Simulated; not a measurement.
# Te2Ni2Lu7, a composed functional: a self-consistent calculation at fixed positions

Program: an electronic-structure code (development build), plane waves with its own PAW datasets. The cell is strained, with displaced atoms. It was generated, and needn't be a real material.

## Input

Lengths are in Å, energies in eV and positions fractional. Keys for the starting density, mixing and convergence are left out.

```yaml
crystal:
  lattice:
    - [-2.016475, 7.667913, 4.729142]
    - [3.909759, -0.012202, -0.030516]
    - [1.968249, 7.657371, -4.731811]
  atoms:
    - { symbol: Te, position: [0.350427, 0.386546, 0.670277] }
    - { symbol: Ni, position: [0.272721, 0.978065, 0.202182] }
    - { symbol: Ni, position: [0.844154, 0.06031, 0.664737] }
    - { symbol: Te, position: [0.759072, 0.182285, 0.278663] }
    - { symbol: Lu, position: [0.111086, 0.779299, 0.638724] }
    - { symbol: Lu, position: [0.370841, 0.754784, 0.896366] }
    - { symbol: Lu, position: [0.046501, 0.047637, 0.966267] }
    - { symbol: Lu, position: [0.688737, 0.489448, 0.555523] }
    - { symbol: Lu, position: [0.447991, 0.654264, 0.293291] }
    - { symbol: Lu, position: [0.671251, 0.334906, 0.971652] }
    - { symbol: Lu, position: [0.065079, 0.350626, 0.303948] }
kpoints:
  mp_grid: { grid: [3, 5, 3], shift: [0.0, 0.0, 0.0] }
magnetization:
  spin_polarized: false
scf:
  occupations: { method: fermi_dirac }
  lower_state_search: "off"
hamiltonian:
  pseudopotentials: { kind: paw }
  xc: { exchange: { b88: 0.73, rpw86: 0.27 }, correlation: pbesol }
basis:
  ecutwfc: 420
```

## Result

- Free energy: -129294.3504 eV per cell, -11754.0319 eV per atom (its zero depends on the PAW datasets)
- Energy extrapolated to zero smearing: -129294.1769 eV per cell
- Valence electrons: 243
- k-points at the start of the run: 23
- Spin: not polarised

Electrons near each atom are the smooth valence density's integral over a sphere (radii in Å: Te 1.40, Ni 1.38, Lu 1.40). The spheres may overlap, only waves up to 11 Å⁻¹ are summed, and the values aren't ionic charges.

| Atom | Electrons |
|---|---|
| Te 1 | 14.48 |
| Ni 2 | 17.66 |
| Ni 3 | 17.42 |
| Te 4 | 14.32 |
| Lu 5 | 22.82 |
| Lu 6 | 22.91 |
| Lu 7 | 22.87 |
| Lu 8 | 22.94 |
| Lu 9 | 22.94 |
| Lu 10 | 22.77 |
| Lu 11 | 23.00 |

Long-wave Fourier components of the smooth valence density, as the integral over the cell of the density times exp(-iG·r), in electrons:

| h k l | d, Å | Re | Im |
|---|---|---|---|
| 0 0 1 | 8.033 | 0.07 | 1.35 |
| 1 0 0 | 8.030 | 3.05 | -13.3 |
| 1 0 1 | 7.662 | -15.8 | -7.70 |
| 1 0 -1 | 4.715 | 1.31 | -20.8 |
| 1 0 2 | 4.492 | 7.66 | 19.2 |
| 2 0 1 | 4.491 | 3.94 | -7.85 |
| 0 0 2 | 4.016 | -15.9 | -3.15 |
| 2 0 0 | 4.015 | -12.5 | -12.6 |
| 2 0 2 | 3.831 | -13.3 | -7.16 |
| 1 -1 0 | 3.794 | -7.65 | 6.83 |
| 0 1 1 | 3.782 | 14.0 | -2.13 |
| 1 -1 -1 | 3.632 | -33.9 | -16.1 |
| 0 1 0 | 3.591 | -3.52 | -5.60 |
| 2 -1 0 | 3.289 | 22.2 | -1.22 |

This state isn't known to be the ground state. Spin polarisation was switched off, and a magnetic state may lie much lower.
